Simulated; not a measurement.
# Al15N16, PBE: a self-consistent calculation at fixed positions

Program: an electronic-structure code (development build), plane waves with its own PAW datasets. The cell is a crystal's, with a point defect. It was generated, and needn't be a real material.

## Input

Lengths are in Å, energies in eV and positions fractional. Keys for the starting density, mixing and convergence are left out.

```yaml
crystal:
  lattice:
    - [6.18750491, 0.0, 0.0]
    - [-3.09375246, 5.35853644, 0.0]
    - [0.0, 0.0, 9.99282044]
  atoms:
    - { symbol: Al, position: [0.166666667, 0.833333333, 0.5] }
    - { symbol: Al, position: [0.166666667, 0.333333333, 0.0] }
    - { symbol: Al, position: [0.166666667, 0.333333333, 0.5] }
    - { symbol: Al, position: [0.666666667, 0.833333333, 0.0] }
    - { symbol: Al, position: [0.666666667, 0.833333333, 0.5] }
    - { symbol: Al, position: [0.666666667, 0.333333333, 0.0] }
    - { symbol: Al, position: [0.666666667, 0.333333333, 0.5] }
    - { symbol: Al, position: [0.333333333, 0.666666667, 0.25] }
    - { symbol: Al, position: [0.333333333, 0.666666667, 0.75] }
    - { symbol: Al, position: [0.333333333, 0.166666667, 0.25] }
    - { symbol: Al, position: [0.333333333, 0.166666667, 0.75] }
    - { symbol: Al, position: [0.833333333, 0.666666667, 0.25] }
    - { symbol: Al, position: [0.833333333, 0.666666667, 0.75] }
    - { symbol: Al, position: [0.833333333, 0.166666667, 0.25] }
    - { symbol: Al, position: [0.833333333, 0.166666667, 0.75] }
    - { symbol: "N", position: [0.166666667, 0.833333333, 0.1895], spin: 0.25 }
    - { symbol: "N", position: [0.166666667, 0.833333333, 0.6895] }
    - { symbol: "N", position: [0.166666667, 0.333333333, 0.1895] }
    - { symbol: "N", position: [0.166666667, 0.333333333, 0.6895] }
    - { symbol: "N", position: [0.666666667, 0.833333333, 0.1895] }
    - { symbol: "N", position: [0.666666667, 0.833333333, 0.6895] }
    - { symbol: "N", position: [0.666666667, 0.333333333, 0.1895] }
    - { symbol: "N", position: [0.666666667, 0.333333333, 0.6895] }
    - { symbol: "N", position: [0.333333333, 0.666666667, 0.4395] }
    - { symbol: "N", position: [0.333333333, 0.666666667, 0.9395], spin: 0.25 }
    - { symbol: "N", position: [0.333333333, 0.166666667, 0.4395] }
    - { symbol: "N", position: [0.333333333, 0.166666667, 0.9395], spin: 0.25 }
    - { symbol: "N", position: [0.833333333, 0.666666667, 0.4395] }
    - { symbol: "N", position: [0.833333333, 0.666666667, 0.9395], spin: 0.25 }
    - { symbol: "N", position: [0.833333333, 0.166666667, 0.4395] }
    - { symbol: "N", position: [0.833333333, 0.166666667, 0.9395] }
kpoints:
  mp_grid: { grid: [4, 4, 2], shift: [0.0, 0.0, 0.0] }
magnetization:
  spin_polarized: true
scf:
  occupations: { method: fermi_dirac, width: 0.0274 }
hamiltonian:
  pseudopotentials: { kind: paw }
  xc: pbe
basis:
  ecutwfc: 420
total_charge: -2
```

## Result

- Free energy: -14225.4205 eV per cell, -458.8845 eV per atom (its zero depends on the PAW datasets)
- Energy extrapolated to zero smearing: -14225.4178 eV per cell
- Valence electrons: 127
- k-points at the start of the run: 8
- Spin: collinear
- Total spin moment of the cell: about 1.0 μB

Electrons near each atom are the smooth valence density's integral over a sphere (radii in Å: Al 1.40, N 1.02). The spheres may overlap, only waves up to 11 Å⁻¹ are summed, and the values aren't ionic charges. The spin moments are the program's own, from other spheres that don't overlap.

| Atom | Electrons | Spin moment, μB |
|---|---|---|
| Al 1 | 3.54 | 0.00 |
| Al 2 | 3.51 | 0.00 |
| Al 3 | 3.55 | 0.00 |
| Al 4 | 3.51 | 0.00 |
| Al 5 | 3.55 | 0.00 |
| Al 6 | 3.51 | 0.00 |
| Al 7 | 3.55 | 0.00 |
| Al 8 | 3.54 | 0.00 |
| Al 9 | 3.52 | 0.00 |
| Al 10 | 3.54 | 0.00 |
| Al 11 | 3.52 | 0.00 |
| Al 12 | 3.54 | 0.00 |
| Al 13 | 3.52 | 0.00 |
| Al 14 | 3.53 | 0.00 |
| Al 15 | 3.52 | 0.00 |
| N 16 | 5.03 | 0.01 |
| N 17 | 5.21 | 0.00 |
| N 18 | 5.21 | 0.00 |
| N 19 | 5.22 | 0.00 |
| N 20 | 5.21 | 0.00 |
| N 21 | 5.22 | 0.00 |
| N 22 | 5.21 | 0.00 |
| N 23 | 5.22 | 0.00 |
| N 24 | 5.22 | 0.00 |
| N 25 | 4.98 | 0.25 |
| N 26 | 5.22 | 0.00 |
| N 27 | 4.98 | 0.25 |
| N 28 | 5.22 | 0.00 |
| N 29 | 4.98 | 0.25 |
| N 30 | 5.22 | 0.00 |
| N 31 | 5.21 | 0.00 |

Long-wave Fourier components of the smooth valence density, as its integral over the cell times exp(-iG·r), in electrons:

| h k l | d, Å | Re | Im |
|---|---|---|---|
| 0 0 1 | 9.993 | -2.27 | -0.04 |
| 0 1 0 | 5.359 | -0.81 | -1.25 |
| 1 0 0 | 5.359 | -0.81 | 1.25 |
| 1 -1 0 | 5.359 | 0.81 | 1.25 |
| 0 0 2 | 4.996 | -1.50 | 0.08 |
| 0 1 1 | 4.722 | -0.62 | -1.26 |
| 0 1 -1 | 4.722 | -0.81 | -1.07 |
| 1 0 1 | 4.722 | -0.81 | 1.07 |
| 1 0 -1 | 4.722 | -0.62 | 1.26 |
| 1 -1 1 | 4.722 | 0.62 | 1.26 |
| 1 -1 -1 | 4.722 | 0.81 | 1.07 |
| 0 1 2 | 3.654 | -0.47 | -0.86 |
| 0 1 -2 | 3.654 | -0.52 | -0.73 |
| 1 0 2 | 3.654 | -0.52 | 0.73 |

This state isn't known to be the ground state.
